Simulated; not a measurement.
# Cs6Ga2F12BaMo6S8, PBE: a self-consistent calculation at fixed positions

Program: an electronic-structure code (development build), plane waves with its own PAW datasets. The cell is a stack of two films. It was generated, and needn't be a real material.

## Input

Lengths are in Å, energies in eV and positions fractional. Keys for the starting density, mixing and convergence are left out.

```yaml
crystal:
  lattice:
    - [6.862532, 0.112703, -0.211465]
    - [0.198561, 6.820828, 0.087808]
    - [-0.53425, 0.228562, 16.88968]
  atoms:
    - { symbol: Cs, position: [0.345043, 0.63659, 0.083838] }
    - { symbol: Cs, position: [0.847984, 0.138407, 0.368294] }
    - { symbol: Cs, position: [0.843772, 0.142212, 0.076156] }
    - { symbol: Cs, position: [0.332536, 0.632594, 0.366461] }
    - { symbol: Cs, position: [0.847871, 0.648992, 0.224632] }
    - { symbol: Cs, position: [0.342988, 0.150599, 0.501712] }
    - { symbol: Ga, position: [0.335519, 0.145744, 0.230198] }
    - { symbol: Ga, position: [0.838747, 0.644271, 0.506997] }
    - { symbol: F, position: [0.539794, 0.958271, 0.224836] }
    - { symbol: F, position: [0.063602, 0.443107, 0.505353] }
    - { symbol: F, position: [0.56089, 0.363923, 0.227152] }
    - { symbol: F, position: [0.054062, 0.843652, 0.50647] }
    - { symbol: F, position: [0.142836, 0.372211, 0.22314] }
    - { symbol: F, position: [0.641242, 0.851874, 0.505185] }
    - { symbol: F, position: [0.135352, 0.929851, 0.225573] }
    - { symbol: F, position: [0.648919, 0.434592, 0.503198] }
    - { symbol: F, position: [0.836076, 0.636429, 0.055411] }
    - { symbol: F, position: [0.365418, 0.149293, 0.340575] }
    - { symbol: F, position: [0.334992, 0.13876, 0.109118] }
    - { symbol: F, position: [0.826803, 0.640019, 0.391348] }
    - { symbol: Ba, position: [0.550125, 0.229088, 0.901072] }
    - { symbol: Mo, position: [0.766022, 0.752985, 0.675478] }
    - { symbol: Mo, position: [0.961355, 0.432819, 0.734627] }
    - { symbol: Mo, position: [0.10027, 0.610579, 0.603876] }
    - { symbol: Mo, position: [0.313463, 0.635267, 0.734854] }
    - { symbol: Mo, position: [0.127831, 0.982769, 0.683593] }
    - { symbol: Mo, position: [0.985845, 0.798323, 0.813526] }
    - { symbol: S, position: [0.655875, 0.608922, 0.801873] }
    - { symbol: S, position: [0.269831, 0.341414, 0.667914] }
    - { symbol: S, position: [0.94707, 0.953613, 0.951158] }
    - { symbol: S, position: [0.413235, 0.806361, 0.616337] }
    - { symbol: S, position: [0.808379, 0.091916, 0.756881] }
    - { symbol: S, position: [0.160146, 0.474713, 0.851297] }
    - { symbol: S, position: [0.788769, 0.460882, 0.611358] }
    - { symbol: S, position: [0.284212, 0.984497, 0.800645] }
kpoints:
  mp_grid: { grid: [3, 3, 1], shift: [0.5, 0.5, 0.0] }
magnetization:
  spin_polarized: false
scf:
  occupations: { method: fermi_dirac }
  lower_state_search: "off"
hamiltonian:
  pseudopotentials: { kind: paw }
  xc: pbe
basis:
  ecutwfc: 420
```

## Result

- Free energy: -94215.8097 eV per cell, -2691.8803 eV per atom (its zero depends on the PAW datasets)
- Energy extrapolated to zero smearing: -94215.6420 eV per cell
- Valence electrons: 306
- k-points at the start of the run: 5
- Spin: not polarised

Electrons near each atom are the smooth valence density's integral over a sphere (radii in Å: Cs 1.40, Ga 1.40, F 0.96, Ba 1.40, Mo 1.40, S 1.32). The spheres may overlap, only waves up to 11 Å⁻¹ are summed, and the values aren't ionic charges.

| Atom | Electrons |
|---|---|
| Cs 1 | 6.67 |
| Cs 2 | 6.68 |
| Cs 3 | 6.75 |
| Cs 4 | 6.68 |
| Cs 5 | 6.73 |
| Cs 6 | 6.76 |
| Ga 7 | 12.59 |
| Ga 8 | 13.01 |
| F 9 | 6.71 |
| F 10 | 6.76 |
| F 11 | 6.66 |
| F 12 | 6.69 |
| F 13 | 6.68 |
| F 14 | 6.70 |
| F 15 | 6.67 |
| F 16 | 6.73 |
| F 17 | 6.61 |
| F 18 | 6.72 |
| F 19 | 6.66 |
| F 20 | 6.69 |
| Ba 21 | 7.33 |
| Mo 22 | 12.78 |
| Mo 23 | 12.88 |
| Mo 24 | 13.12 |
| Mo 25 | 12.88 |
| Mo 26 | 12.77 |
| Mo 27 | 12.68 |
| S 28 | 5.39 |
| S 29 | 5.61 |
| S 30 | 5.25 |
| S 31 | 5.47 |
| S 32 | 5.37 |
| S 33 | 5.46 |
| S 34 | 5.86 |
| S 35 | 5.57 |

Long-wave Fourier components of the smooth valence density, as its integral over the cell times exp(-iG·r), in electrons:

| h k l | d, Å | Re | Im |
|---|---|---|---|
| 0 0 1 | 16.860 | -46.3 | 29.4 |
| 0 0 2 | 8.430 | -43.2 | -32.9 |
| 1 0 0 | 6.846 | 33.5 | -10.0 |
| 0 1 0 | 6.815 | -14.5 | 30.7 |
| 1 0 -1 | 6.488 | -8.33 | -42.3 |
| 0 1 1 | 6.381 | -17.2 | -42.7 |
| 0 1 -1 | 6.257 | 59.9 | -4.16 |
| 1 0 1 | 6.207 | -16.7 | 31.4 |
| 0 0 3 | 5.620 | -21.6 | -6.09 |
| 1 0 -2 | 5.487 | 13.1 | 40.9 |
| 0 1 2 | 5.375 | -0.53 | 16.3 |
| 0 1 -2 | 5.228 | -23.9 | 0.38 |
| 1 0 2 | 5.157 | -9.46 | 26.2 |
| 1 1 0 | 4.947 | -38.8 | 11.2 |

This state isn't known to be the ground state.
